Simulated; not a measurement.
# GeBaP2O8, a composed functional: a self-consistent calculation at fixed positions

Program: an electronic-structure code (development build), plane waves with its own PAW datasets. The cell matches entry 1563126 of the Crystallography Open Database, at 1.003 times its volume per atom.

## Input

Lengths are in Å, energies in eV and positions fractional. Keys for the starting density, mixing and convergence are left out.

```yaml
crystal:
  lattice:
    - [3.987606, 2.540434, 0.0]
    - [3.987606, -2.540434, 0.0]
    - [0.666878, 0.0, -7.693606]
  atoms:
    - { symbol: Ge, position: [0.0, 0.0, 0.0] }
    - { symbol: Ba, position: [0.0, 0.0, 0.5] }
    - { symbol: P, position: [0.36962, 0.36962, 0.80495] }
    - { symbol: P, position: [0.63038, 0.63038, 0.19505] }
    - { symbol: O, position: [0.2314, 0.2314, 0.9527] }
    - { symbol: O, position: [0.7686, 0.7686, 0.0473] }
    - { symbol: O, position: [0.3175, 0.3175, 0.6172] }
    - { symbol: O, position: [0.6825, 0.6825, 0.3828] }
    - { symbol: O, position: [0.7288, 0.2294, 0.826] }
    - { symbol: O, position: [0.7706, 0.2712, 0.174] }
    - { symbol: O, position: [0.2712, 0.7706, 0.174] }
    - { symbol: O, position: [0.2294, 0.7288, 0.826] }
kpoints:
  mp_grid: { grid: [4, 4, 3], shift: [0.5, 0.5, 0.0] }
magnetization:
  spin_polarized: false
scf:
  occupations: { method: fermi_dirac }
  lower_state_search: "off"
hamiltonian:
  pseudopotentials: { kind: paw }
  xc: { exchange: r2scan, correlation: pbe }
basis:
  ecutwfc: 500
```

## Result

- Free energy: -16344.0307 eV per cell, -1362.0026 eV per atom (its zero depends on the PAW datasets)
- Energy extrapolated to zero smearing: -16344.0307 eV per cell
- Valence electrons: 82
- k-points at the start of the run: 16
- Spin: not polarised

Electrons near each atom are the smooth valence density's integral over a sphere (radii in Å: Ge 1.40, Ba 1.40, P 1.39, O 0.95). The spheres may overlap, only waves up to 11 Å⁻¹ are summed, and the values aren't ionic charges.

| Atom | Electrons |
|---|---|
| Ge 1 | 14.63 |
| Ba 2 | 7.32 |
| P 3 | 9.67 |
| P 4 | 9.67 |
| O 5 | 6.04 |
| O 6 | 6.04 |
| O 7 | 5.91 |
| O 8 | 5.91 |
| O 9 | 6.00 |
| O 10 | 6.00 |
| O 11 | 6.00 |
| O 12 | 6.00 |

Long-wave Fourier components of the smooth valence density, as its integral over the cell times exp(-iG·r), in electrons:

| h k l | d, Å | Re | Im |
|---|---|---|---|
| 0 0 1 | 7.694 | 20.5 | 0.00 |
| 1 0 0 | 4.280 | 9.78 | 0.00 |
| 0 1 0 | 4.280 | 9.78 | 0.00 |
| 1 1 0 | 3.973 | 18.4 | 0.00 |
| 0 0 2 | 3.847 | 9.64 | 0.00 |
| 0 1 1 | 3.817 | 21.2 | 0.00 |
| 1 0 1 | 3.817 | 21.2 | 0.00 |
| 0 1 -1 | 3.669 | -3.22 | 0.00 |
| 1 0 -1 | 3.669 | -3.22 | 0.00 |
| 1 1 1 | 3.661 | -2.99 | 0.00 |
| 1 1 -1 | 3.412 | 22.2 | 0.00 |
| 1 0 2 | 2.930 | 12.5 | 0.00 |
| 0 1 2 | 2.930 | 12.5 | 0.00 |
| 1 1 2 | 2.891 | -2.70 | 0.00 |

This state isn't known to be the ground state.
